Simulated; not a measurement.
# Pr2O4, PBE +U: a self-consistent calculation at fixed positions

Program: an electronic-structure code (development build), plane waves with its own PAW datasets. The cell is a known structure type with other elements put in, at an estimated volume. It was generated, and needn't be a real material.

## Input

Lengths are in Å, energies in eV and positions fractional. Keys for the starting density, mixing and convergence are left out.

```yaml
crystal:
  lattice:
    - [2.68057625, 2.68057625, 0.0]
    - [-2.68057625, 2.68057625, 0.0]
    - [0.0, 0.0, 5.36115251]
  atoms:
    - { symbol: Pr, position: [0.0, 0.0, 0.0], spin: 1.0 }
    - { symbol: Pr, position: [0.5, 0.5, 0.5], spin: 1.0 }
    - { symbol: O, position: [0.5, 0.0, 0.25] }
    - { symbol: O, position: [0.0, 0.5, 0.75] }
    - { symbol: O, position: [0.5, 0.0, 0.75] }
    - { symbol: O, position: [0.0, 0.5, 0.25] }
kpoints:
  mp_grid: { grid: [5, 5, 4], shift: [0.5, 0.5, 0.0] }
magnetization:
  spin_polarized: true
scf:
  occupations: { method: fermi_dirac, width: 0.0243 }
hamiltonian:
  pseudopotentials: { kind: paw }
  xc: pbe
  hubbard:
    projectors: all-electron-ortho-atomic
    sites: [{ species: Pr, l: f, u_eff: 2.11 }]
basis:
  ecutwfc: 420
```

## Result

- Free energy: -16146.1052 eV per cell, -2691.0175 eV per atom (its zero depends on the PAW datasets)
- Energy extrapolated to zero smearing: -16146.1052 eV per cell
- Valence electrons: 50
- k-points at the start of the run: 51 (the crystal's symmetry wasn't imposed)
- Spin: collinear
- Total spin moment of the cell: about 2.0 μB

Electrons near each atom are the smooth valence density's integral over a sphere (radii in Å: Pr 1.40, O 0.95). The spheres may overlap, only waves up to 11 Å⁻¹ are summed, and the values aren't ionic charges. The spin moments are the program's own, from other spheres that don't overlap.

| Atom | Electrons | Spin moment, μB |
|---|---|---|
| Pr 1 | 10.56 | 1.06 |
| Pr 2 | 10.56 | 1.06 |
| O 3 | 5.71 | -0.06 |
| O 4 | 5.71 | -0.06 |
| O 5 | 5.71 | -0.06 |
| O 6 | 5.71 | -0.06 |

Long-wave Fourier components of the smooth valence density, as its integral over the cell times exp(-iG·r), in electrons:

| h k l | d, Å | Re | Im |
|---|---|---|---|
| 0 1 1 | 3.095 | 11.6 | 0.00 |
| 0 1 -1 | 3.095 | 11.6 | 0.00 |
| 1 0 1 | 3.095 | 11.6 | 0.00 |
| 1 0 -1 | 3.095 | 11.6 | 0.00 |
| 0 0 2 | 2.681 | -7.53 | 0.00 |
| 1 1 0 | 2.681 | -7.55 | 0.00 |
| 1 -1 0 | 2.681 | -7.55 | 0.00 |
| 1 1 2 | 1.895 | 15.0 | 0.00 |
| 1 1 -2 | 1.895 | 15.0 | 0.00 |
| 1 -1 2 | 1.895 | 15.0 | 0.00 |
| 1 -1 -2 | 1.895 | 15.0 | 0.00 |
| 0 2 0 | 1.895 | 15.0 | 0.00 |
| 2 0 0 | 1.895 | 15.0 | 0.00 |
| 1 2 0 | 1.695 | -0.04 | 0.00 |

This state isn't known to be the ground state. An open f shell has many self-consistent states, and a run often ends in a higher one.
